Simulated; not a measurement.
# PIn, a composed functional: a self-consistent calculation at fixed positions

Program: an electronic-structure code (development build), plane waves with its own PAW datasets. The cell matches entry 9008852 of the Crystallography Open Database, at 1.013 times its volume per atom.

## Input

Lengths are in Å, energies in eV and positions fractional. Keys for the starting density, mixing and convergence are left out.

```yaml
crystal:
  lattice:
    - [0.0, 2.946911, 2.946911]
    - [2.946911, 0.0, 2.946911]
    - [2.946911, 2.946911, 0.0]
  atoms:
    - { symbol: P, position: [0.25, 0.25, 0.25] }
    - { symbol: In, position: [0.0, 0.0, 0.0] }
kpoints:
  mp_grid: { grid: [5, 5, 5], shift: [0.0, 0.0, 0.0] }
magnetization:
  spin_polarized: false
scf:
  occupations: { method: fermi_dirac }
  lower_state_search: "off"
hamiltonian:
  pseudopotentials: { kind: paw }
  xc:
    exchange: { pbe: { weight: 1.0, kappa: 0.533, mu: 0.165 } }
    correlation: { pbe: { weight: 1.0, beta: 0.0793 } }
basis:
  ecutwfc: 420
```

## Result

- Free energy: -6285.9611 eV per cell, -3142.9806 eV per atom (its zero depends on the PAW datasets)
- Energy extrapolated to zero smearing: -6285.9605 eV per cell
- Valence electrons: 18
- k-points at the start of the run: 10
- Spin: not polarised

Electrons near each atom are the smooth valence density's integral over a sphere (radii in Å: P 1.39, In 1.40). The spheres may overlap, only waves up to 11 Å⁻¹ are summed, and the values aren't ionic charges.

| Atom | Electrons |
|---|---|
| P 1 | 4.55 |
| In 2 | 11.56 |

Long-wave Fourier components of the smooth valence density, as its integral over the cell times exp(-iG·r), in electrons:

| h k l | d, Å | Re | Im |
|---|---|---|---|
| 0 0 1 | 3.403 | 8.33 | -2.31 |
| 0 1 0 | 3.403 | 8.33 | -2.31 |
| 1 0 0 | 3.403 | 8.33 | -2.31 |
| 1 1 1 | 3.403 | 8.33 | 2.31 |
| 0 1 1 | 2.947 | 5.71 | 0.00 |
| 1 0 1 | 2.947 | 5.71 | 0.00 |
| 1 1 0 | 2.947 | 5.71 | 0.00 |
| 0 1 -1 | 2.084 | 5.44 | 0.00 |
| 1 0 -1 | 2.084 | 5.44 | 0.00 |
| 1 1 2 | 2.084 | 5.44 | 0.00 |
| 1 2 1 | 2.084 | 5.44 | 0.00 |
| 1 -1 0 | 2.084 | 5.44 | 0.00 |
| 2 1 1 | 2.084 | 5.44 | 0.00 |
| 0 1 2 | 1.777 | 3.90 | -0.02 |

This state isn't known to be the ground state.
